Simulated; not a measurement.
# Se8Re3Ge, PBE: a self-consistent calculation at fixed positions

Program: an electronic-structure code (development build), plane waves with its own PAW datasets. The cell is a crystal's, with a point defect. It was generated, and needn't be a real material.

## Input

Lengths are in Å, energies in eV and positions fractional. Keys for the starting density, mixing and convergence are left out.

```yaml
crystal:
  lattice:
    - [6.661363, -0.000917, -0.006461]
    - [-1.686303, 6.317601, 0.009797]
    - [-0.216406, -3.378176, 5.717658]
  atoms:
    - { symbol: Se, position: [0.691194, 0.493341, 0.12889] }
    - { symbol: Se, position: [0.275778, 0.496528, 0.866624] }
    - { symbol: Se, position: [0.222693, 0.501019, 0.378534] }
    - { symbol: Se, position: [0.758795, 0.523347, 0.650205] }
    - { symbol: Re, position: [0.507278, 0.346305, 0.345154] }
    - { symbol: Re, position: [0.488985, 0.698196, 0.681176] }
    - { symbol: Se, position: [0.216921, 0.976953, 0.330218] }
    - { symbol: Se, position: [0.771887, 0.036534, 0.658593] }
    - { symbol: Re, position: [0.46236, 0.716372, 0.262919] }
    - { symbol: Ge, position: [0.540127, 0.268232, 0.709788] }
    - { symbol: Se, position: [0.712355, 0.997026, 0.135678] }
    - { symbol: Se, position: [0.291976, 0.054644, 0.915642] }
kpoints:
  mp_grid: { grid: [3, 4, 3], shift: [0.5, 0.0, 0.0] }
magnetization:
  spin_polarized: false
scf:
  occupations: { method: gaussian, width: 0.0136 }
  lower_state_search: "off"
hamiltonian:
  pseudopotentials: { kind: paw }
  xc: pbe
total_charge: -2
basis:
  ecutwfc: 420
```

## Result

- Free energy: -80621.9720 eV per cell, -6718.4977 eV per atom (its zero depends on the PAW datasets)
- Energy extrapolated to zero smearing: -80621.9713 eV per cell
- Valence electrons: 189
- k-points at the start of the run: 19
- Spin: not polarised

Electrons near each atom are the smooth valence density's integral over a sphere (radii in Å: Se 1.40, Re 1.40, Ge 1.40). The spheres may overlap, only waves up to 11 Å⁻¹ are summed, and the values aren't ionic charges.

| Atom | Electrons |
|---|---|
| Se 1 | 15.68 |
| Se 2 | 15.42 |
| Se 3 | 15.92 |
| Se 4 | 16.00 |
| Re 5 | 14.63 |
| Re 6 | 14.41 |
| Se 7 | 15.16 |
| Se 8 | 15.21 |
| Re 9 | 14.26 |
| Ge 10 | 13.72 |
| Se 11 | 15.12 |
| Se 12 | 15.15 |

Long-wave Fourier components of the smooth valence density, as its integral over the cell times exp(-iG·r), in electrons:

| h k l | d, Å | Re | Im |
|---|---|---|---|
| 1 0 0 | 6.323 | -57.1 | -0.59 |
| 0 0 1 | 5.722 | -8.63 | -1.56 |
| 0 1 -1 | 5.616 | 1.86 | 0.76 |
| 0 1 0 | 5.443 | -15.9 | -2.89 |
| 1 -1 0 | 4.964 | 11.0 | 1.38 |
| 1 0 -1 | 4.700 | 12.4 | -2.45 |
| 1 -1 1 | 4.526 | -0.17 | -3.93 |
| 1 1 -1 | 3.934 | -3.13 | 1.18 |
| 1 0 1 | 3.897 | -10.4 | -2.87 |
| 1 1 0 | 3.605 | 18.6 | 2.46 |
| 0 1 -2 | 3.320 | -3.75 | 0.52 |
| 1 -1 -1 | 3.272 | 0.86 | -1.09 |
| 0 1 1 | 3.213 | 18.1 | -4.51 |
| 2 -1 0 | 3.204 | -2.21 | 2.00 |

This state isn't known to be the ground state.
